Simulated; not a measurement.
# ThNi2, r2SCAN0: a self-consistent calculation at fixed positions

Program: an electronic-structure code (development build), plane waves with its own PAW datasets. The cell is strained, with displaced atoms. It was generated, and needn't be a real material.

## Input

Lengths are in Å, energies in eV and positions fractional. Keys for the starting density, mixing and convergence are left out.

```yaml
crystal:
  lattice:
    - [2.070565, 3.496538, 0.091281]
    - [-1.981816, 3.445299, 0.008978]
    - [0.080041, 0.056293, 3.524638]
  atoms:
    - { symbol: Th, position: [0.999228, 0.987023, 0.001528] }
    - { symbol: Ni, position: [0.338501, 0.334498, 0.519132], spin: 2.0 }
    - { symbol: Ni, position: [0.657191, 0.676212, 0.469552], spin: 2.0 }
kpoints:
  mp_grid: { grid: [5, 5, 5], shift: [0, 0, 0] }
magnetization:
  spin_polarized: true
scf:
  occupations: { method: fermi_dirac }
hamiltonian:
  pseudopotentials: { kind: paw }
  xc: r2scan0
basis:
  ecutwfc: 500
```

## Result

- Free energy: -24926.3235 eV per cell, -8308.7745 eV per atom (its zero depends on the PAW datasets)
- Energy extrapolated to zero smearing: -24926.3184 eV per cell
- Valence electrons: 48
- k-points at the start of the run: 63
- Spin: collinear
- Total spin moment of the cell: about 0.9 μB

Electrons near each atom are the smooth valence density's integral over a sphere (radii in Å: Th 1.40, Ni 1.38). The spheres may overlap, only waves up to 11 Å⁻¹ are summed, and the values aren't ionic charges. The spin moments are the program's own, from other spheres that don't overlap.

| Atom | Electrons | Spin moment, μB |
|---|---|---|
| Th 1 | 8.56 | -0.04 |
| Ni 2 | 18.03 | 0.78 |
| Ni 3 | 18.14 | 0.36 |

Long-wave Fourier components of the smooth valence density, as the integral over the cell of the density times exp(-iG·r), in electrons:

| h k l | d, Å | Re | Im |
|---|---|---|---|
| 1 0 0 | 3.534 | -10.7 | -0.16 |
| 0 0 1 | 3.521 | -23.9 | -1.10 |
| 1 1 0 | 3.469 | -9.16 | 0.66 |
| 0 1 0 | 3.460 | -8.99 | 0.94 |
| 1 0 1 | 2.562 | 19.2 | 0.80 |
| 1 1 1 | 2.509 | 10.9 | 0.37 |
| 0 1 -1 | 2.495 | 10.6 | -0.41 |
| 0 1 1 | 2.442 | 17.0 | 0.13 |
| 1 1 -1 | 2.435 | 17.1 | -0.57 |
| 1 0 -1 | 2.432 | 11.9 | -0.22 |
| 2 1 0 | 2.030 | 22.3 | -0.04 |
| 1 -1 0 | 2.024 | 22.2 | 0.93 |
| 1 2 0 | 1.987 | 21.8 | -0.97 |
| 2 1 1 | 1.796 | -18.1 | -0.49 |

This state isn't known to be the ground state.
